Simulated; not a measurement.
# Mo2, a composed functional: a self-consistent calculation at fixed positions

Program: an electronic-structure code (development build), plane waves with its own PAW datasets. The cell is disordered. It was generated, and needn't be a real material.

## Input

Lengths are in Å, energies in eV and positions fractional. Keys for the starting density, mixing and convergence are left out.

```yaml
crystal:
  lattice:
    - [3.43401, 0.131853, -0.306902]
    - [-0.649923, 3.001265, 0.516853]
    - [0.436459, -0.248521, 3.353449]
  atoms:
    - { symbol: Mo, position: [0.502574, 0.334059, 0.87752] }
    - { symbol: Mo, position: [0.083924, 0.733724, 0.383519] }
kpoints:
  mp_grid: { grid: [5, 6, 5], shift: [0.5, 0.0, 0.0] }
magnetization:
  spin_polarized: false
scf:
  occupations: { method: fermi_dirac }
  lower_state_search: "off"
hamiltonian:
  pseudopotentials: { kind: paw }
  xc: { exchange: rpw86, correlation: pbe }
basis:
  ecutwfc: 420
```

## Result

- Free energy: -9992.9681 eV per cell, -4996.4841 eV per atom (its zero depends on the PAW datasets)
- Energy extrapolated to zero smearing: -9992.9391 eV per cell
- Valence electrons: 28
- k-points at the start of the run: 76
- Spin: not polarised

Electrons near each atom are the smooth valence density's integral over a sphere (radii in Å: Mo 1.40). The spheres may overlap, only waves up to 11 Å⁻¹ are summed, and the values aren't ionic charges.

| Atom | Electrons |
|---|---|
| Mo 1 | 12.70 |
| Mo 2 | 12.70 |

Long-wave Fourier components of the smooth valence density, as its integral over the cell times exp(-iG·r), in electrons:

| h k l | d, Å | Re | Im |
|---|---|---|---|
| 1 0 0 | 3.386 | -1.19 | -4.26 |
| 0 0 1 | 3.379 | -0.23 | 0.24 |
| 0 1 0 | 3.051 | -4.78 | 1.03 |
| 1 -1 0 | 2.515 | -0.61 | -10.4 |
| 1 0 1 | 2.455 | -10.3 | -5.33 |
| 0 1 1 | 2.354 | 5.55 | -9.30 |
| 1 0 -1 | 2.333 | -5.63 | 9.22 |
| 0 1 -1 | 2.185 | -7.77 | -5.40 |
| 1 1 0 | 2.080 | 4.31 | 8.18 |
| 1 -1 -1 | 2.041 | 3.26 | -3.42 |
| 1 -1 1 | 1.995 | 3.68 | 3.05 |
| 1 1 1 | 1.840 | 0.29 | 0.08 |
| 1 1 -1 | 1.710 | 0.17 | -0.49 |
| 2 0 0 | 1.693 | 4.52 | -2.73 |

This state isn't known to be the ground state.
